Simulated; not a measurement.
# HB6, PBE: a self-consistent calculation at fixed positions

Program: an electronic-structure code (development build), plane waves with its own PAW datasets. The cell is a known structure type with other elements put in, at an estimated volume. It was generated, and needn't be a real material.

## Input

Lengths are in Å, energies in eV and positions fractional. Keys for the starting density, mixing and convergence are left out.

```yaml
crystal:
  lattice:
    - [3.587663, 0.0, 0.0]
    - [0.0, 3.587663, 0.0]
    - [0.0, 0.0, 3.587663]
  atoms:
    - { symbol: H, position: [0.0, 0.0, 0.0] }
    - { symbol: B, position: [0.207, 0.5, 0.5] }
    - { symbol: B, position: [0.5, 0.207, 0.5] }
    - { symbol: B, position: [0.793, 0.5, 0.5] }
    - { symbol: B, position: [0.5, 0.793, 0.5] }
    - { symbol: B, position: [0.5, 0.5, 0.207] }
    - { symbol: B, position: [0.5, 0.5, 0.793] }
kpoints:
  mp_grid: { grid: [5, 5, 5], shift: [0.5, 0.5, 0.5] }
magnetization:
  spin_polarized: false
scf:
  occupations: { method: fermi_dirac, width: 0.0124 }
  lower_state_search: "off"
hamiltonian:
  pseudopotentials: { kind: paw }
  xc: pbe
basis:
  ecutwfc: 420
```

## Result

- Free energy: -937.8947 eV per cell, -133.9850 eV per atom (its zero depends on the PAW datasets)
- Energy extrapolated to zero smearing: -937.8941 eV per cell
- Valence electrons: 19
- k-points at the start of the run: 10
- Spin: not polarised

Electrons near each atom are the smooth valence density's integral over a sphere (radii in Å: H 0.66, B 1.15). The spheres may overlap, only waves up to 11 Å⁻¹ are summed, and the values aren't ionic charges.

| Atom | Electrons |
|---|---|
| H 1 | 0.37 |
| B 2 | 4.81 |
| B 3 | 4.81 |
| B 4 | 4.81 |
| B 5 | 4.81 |
| B 6 | 4.81 |
| B 7 | 4.81 |

Long-wave Fourier components of the smooth valence density, as its integral over the cell times exp(-iG·r), in electrons:

| h k l | d, Å | Re | Im |
|---|---|---|---|
| 0 0 1 | 3.588 | -5.82 | 0.00 |
| 0 1 0 | 3.588 | -5.82 | 0.00 |
| 1 0 0 | 3.588 | -5.82 | 0.00 |
| 0 1 1 | 2.537 | 1.52 | 0.00 |
| 0 1 -1 | 2.537 | 1.52 | 0.00 |
| 1 0 1 | 2.537 | 1.52 | 0.00 |
| 1 0 -1 | 2.537 | 1.52 | 0.00 |
| 1 1 0 | 2.537 | 1.52 | 0.00 |
| 1 -1 0 | 2.537 | 1.52 | 0.00 |
| 1 1 1 | 2.071 | 1.40 | 0.00 |
| 1 1 -1 | 2.071 | 1.40 | 0.00 |
| 1 -1 1 | 2.071 | 1.40 | 0.00 |
| 1 -1 -1 | 2.071 | 1.40 | 0.00 |
| 0 0 2 | 1.794 | 1.39 | 0.00 |

This state isn't known to be the ground state.
